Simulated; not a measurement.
# Cr4Ca4F24Au, PBE: a self-consistent calculation at fixed positions

Program: an electronic-structure code (development build), plane waves with its own PAW datasets. The cell is a crystal's, with a point defect. It was generated, and needn't be a real material.

## Input

Lengths are in Å, energies in eV and positions fractional. Keys for the starting density, mixing and convergence are left out.

```yaml
crystal:
  lattice:
    - [5.872838, 6.361694, 4.731744]
    - [-5.460645, 6.085293, 4.626519]
    - [-0.033274, -3.063698, 4.616378]
  atoms:
    - { symbol: Cr, position: [0.992962, 0.017997, 0.962471] }
    - { symbol: Cr, position: [0.012063, 0.486943, 0.495473] }
    - { symbol: Cr, position: [0.493363, 0.005934, 0.491786] }
    - { symbol: Cr, position: [0.494649, 0.490993, 0.98264] }
    - { symbol: Ca, position: [0.247711, 0.245921, 0.978988] }
    - { symbol: Ca, position: [0.243991, 0.745565, 0.503388] }
    - { symbol: Ca, position: [0.749776, 0.257867, 0.480717] }
    - { symbol: Ca, position: [0.737381, 0.757506, 0.024888] }
    - { symbol: F, position: [0.11998, 0.299293, 0.350491] }
    - { symbol: F, position: [0.107866, 0.814094, 0.864329] }
    - { symbol: F, position: [0.617906, 0.318855, 0.838644] }
    - { symbol: F, position: [0.614266, 0.823226, 0.335437] }
    - { symbol: F, position: [0.46326, 0.106629, 0.210346] }
    - { symbol: F, position: [0.453455, 0.613809, 0.696811] }
    - { symbol: F, position: [0.953034, 0.116052, 0.690781] }
    - { symbol: F, position: [0.95613, 0.612837, 0.209607] }
    - { symbol: F, position: [0.325085, 0.464692, 0.004164] }
    - { symbol: F, position: [0.317784, 0.95083, 0.488243] }
    - { symbol: F, position: [0.805595, 0.467722, 0.489816] }
    - { symbol: F, position: [0.824049, 0.958568, 0.979607] }
    - { symbol: F, position: [0.392118, 0.188633, 0.661329] }
    - { symbol: F, position: [0.391908, 0.677407, 0.119169] }
    - { symbol: F, position: [0.893074, 0.187645, 0.165799] }
    - { symbol: F, position: [0.896435, 0.68697, 0.636127] }
    - { symbol: F, position: [0.03037, 0.366531, 0.791636] }
    - { symbol: F, position: [0.032843, 0.894165, 0.28823] }
    - { symbol: F, position: [0.5242, 0.380346, 0.302023] }
    - { symbol: F, position: [0.536304, 0.878465, 0.822576] }
    - { symbol: F, position: [0.182096, 0.038232, 0.999883] }
    - { symbol: F, position: [0.177643, 0.543552, 0.47869] }
    - { symbol: F, position: [0.669182, 0.045566, 0.51245] }
    - { symbol: F, position: [0.689232, 0.528143, 0.971696] }
    - { symbol: Au, position: [0.066543, 0.576143, 0.918674] }
kpoints:
  mp_grid: { grid: [2, 2, 3], shift: [0.0, 0.0, 0.0] }
magnetization:
  spin_polarized: false
scf:
  occupations: { method: fermi_dirac }
  lower_state_search: "off"
hamiltonian:
  pseudopotentials: { kind: paw }
  xc: pbe
total_charge: -1
basis:
  ecutwfc: 420
```

## Result

- Free energy: -53343.4702 eV per cell, -1616.4688 eV per atom (its zero depends on the PAW datasets)
- Energy extrapolated to zero smearing: -53342.6916 eV per cell
- Valence electrons: 284
- k-points at the start of the run: 8
- Spin: not polarised

Electrons near each atom are the smooth valence density's integral over a sphere (radii in Å: Cr 1.40, Ca 1.40, F 0.96, Au 1.40). The spheres may overlap, only waves up to 11 Å⁻¹ are summed, and the values aren't ionic charges.

| Atom | Electrons |
|---|---|
| Cr 1 | 14.31 |
| Cr 2 | 14.03 |
| Cr 3 | 14.14 |
| Cr 4 | 14.39 |
| Ca 5 | 8.49 |
| Ca 6 | 8.45 |
| Ca 7 | 8.50 |
| Ca 8 | 8.54 |
| F 9 | 6.68 |
| F 10 | 6.69 |
| F 11 | 6.70 |
| F 12 | 6.71 |
| F 13 | 6.72 |
| F 14 | 6.70 |
| F 15 | 6.76 |
| F 16 | 6.82 |
| F 17 | 6.75 |
| F 18 | 6.69 |
| F 19 | 6.68 |
| F 20 | 6.70 |
| F 21 | 6.70 |
| F 22 | 6.68 |
| F 23 | 6.69 |
| F 24 | 6.67 |
| F 25 | 6.71 |
| F 26 | 6.67 |
| F 27 | 6.67 |
| F 28 | 6.66 |
| F 29 | 6.70 |
| F 30 | 6.73 |
| F 31 | 6.69 |
| F 32 | 6.67 |
| Au 33 | 18.03 |

Long-wave Fourier components of the smooth valence density, as its integral over the cell times exp(-iG·r), in electrons:

| h k l | d, Å | Re | Im |
|---|---|---|---|
| 1 0 0 | 9.385 | 15.5 | -8.22 |
| 0 1 0 | 8.929 | -15.0 | 3.76 |
| 1 1 0 | 7.765 | -8.93 | 12.7 |
| 1 -1 0 | 5.660 | -15.5 | 1.45 |
| 0 0 1 | 5.530 | 14.0 | 9.78 |
| 1 0 1 | 4.814 | 13.4 | 2.15 |
| 2 1 0 | 4.804 | -0.96 | 11.9 |
| 0 1 1 | 4.801 | -12.2 | 1.68 |
| 1 0 -1 | 4.716 | 6.75 | -12.1 |
| 2 0 0 | 4.692 | 47.5 | -9.78 |
| 1 1 1 | 4.636 | 28.4 | 10.7 |
| 1 2 0 | 4.617 | -2.92 | -17.4 |
| 0 1 -1 | 4.608 | -8.43 | 14.6 |
| 0 2 0 | 4.464 | 39.0 | -11.6 |

This state isn't known to be the ground state.
